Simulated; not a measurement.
# NSnCa3, r2SCAN: a self-consistent calculation at fixed positions

Program: an electronic-structure code (development build), plane waves with its own PAW datasets. The cell matches entry 1527235 of the Crystallography Open Database, at 1.020 times its volume per atom.

## Input

Lengths are in Å, energies in eV and positions fractional. Keys for the starting density, mixing and convergence are left out.

```yaml
crystal:
  lattice:
    - [4.978326, 0.0, 0.0]
    - [0.0, 4.978326, 0.0]
    - [0.0, 0.0, 4.978326]
  atoms:
    - { symbol: "N", position: [0.0, 0.0, 0.0] }
    - { symbol: Sn, position: [0.5, 0.5, 0.5] }
    - { symbol: Ca, position: [0.0, 0.5, 0.5] }
    - { symbol: Ca, position: [0.5, 0.0, 0.5] }
    - { symbol: Ca, position: [0.5, 0.5, 0.0] }
kpoints:
  mp_grid: { grid: [4, 4, 4], shift: [0.5, 0.5, 0.5] }
magnetization:
  spin_polarized: false
scf:
  occupations: { method: fermi_dirac, width: 0.0559 }
  lower_state_search: "off"
hamiltonian:
  pseudopotentials: { kind: paw }
  xc: r2scan
basis:
  ecutwfc: 500
```

## Result

- Free energy: -11880.4292 eV per cell, -2376.0858 eV per atom (its zero depends on the PAW datasets)
- Energy extrapolated to zero smearing: -11880.4060 eV per cell
- Valence electrons: 49
- k-points at the start of the run: 4
- Spin: not polarised

Electrons near each atom are the smooth valence density's integral over a sphere (radii in Å: N 1.02, Sn 1.40, Ca 1.40). The spheres may overlap, only waves up to 11 Å⁻¹ are summed, and the values aren't ionic charges.

| Atom | Electrons |
|---|---|
| N 1 | 4.27 |
| Sn 2 | 13.25 |
| Ca 3 | 8.77 |
| Ca 4 | 8.77 |
| Ca 5 | 8.77 |

Long-wave Fourier components of the smooth valence density, as its integral over the cell times exp(-iG·r), in electrons:

| h k l | d, Å | Re | Im |
|---|---|---|---|
| 0 0 1 | 4.978 | -14.6 | 0.00 |
| 0 1 0 | 4.978 | -14.6 | 0.00 |
| 1 0 0 | 4.978 | -14.6 | 0.00 |
| 0 1 1 | 3.520 | 7.13 | 0.00 |
| 0 1 -1 | 3.520 | 7.13 | 0.00 |
| 1 0 1 | 3.520 | 7.13 | 0.00 |
| 1 0 -1 | 3.520 | 7.13 | 0.00 |
| 1 1 0 | 3.520 | 7.13 | 0.00 |
| 1 -1 0 | 3.520 | 7.13 | 0.00 |
| 1 1 1 | 2.874 | 11.6 | 0.00 |
| 1 1 -1 | 2.874 | 11.6 | 0.00 |
| 1 -1 1 | 2.874 | 11.6 | 0.00 |
| 1 -1 -1 | 2.874 | 11.6 | 0.00 |
| 0 0 2 | 2.489 | 23.5 | 0.00 |

This state isn't known to be the ground state.
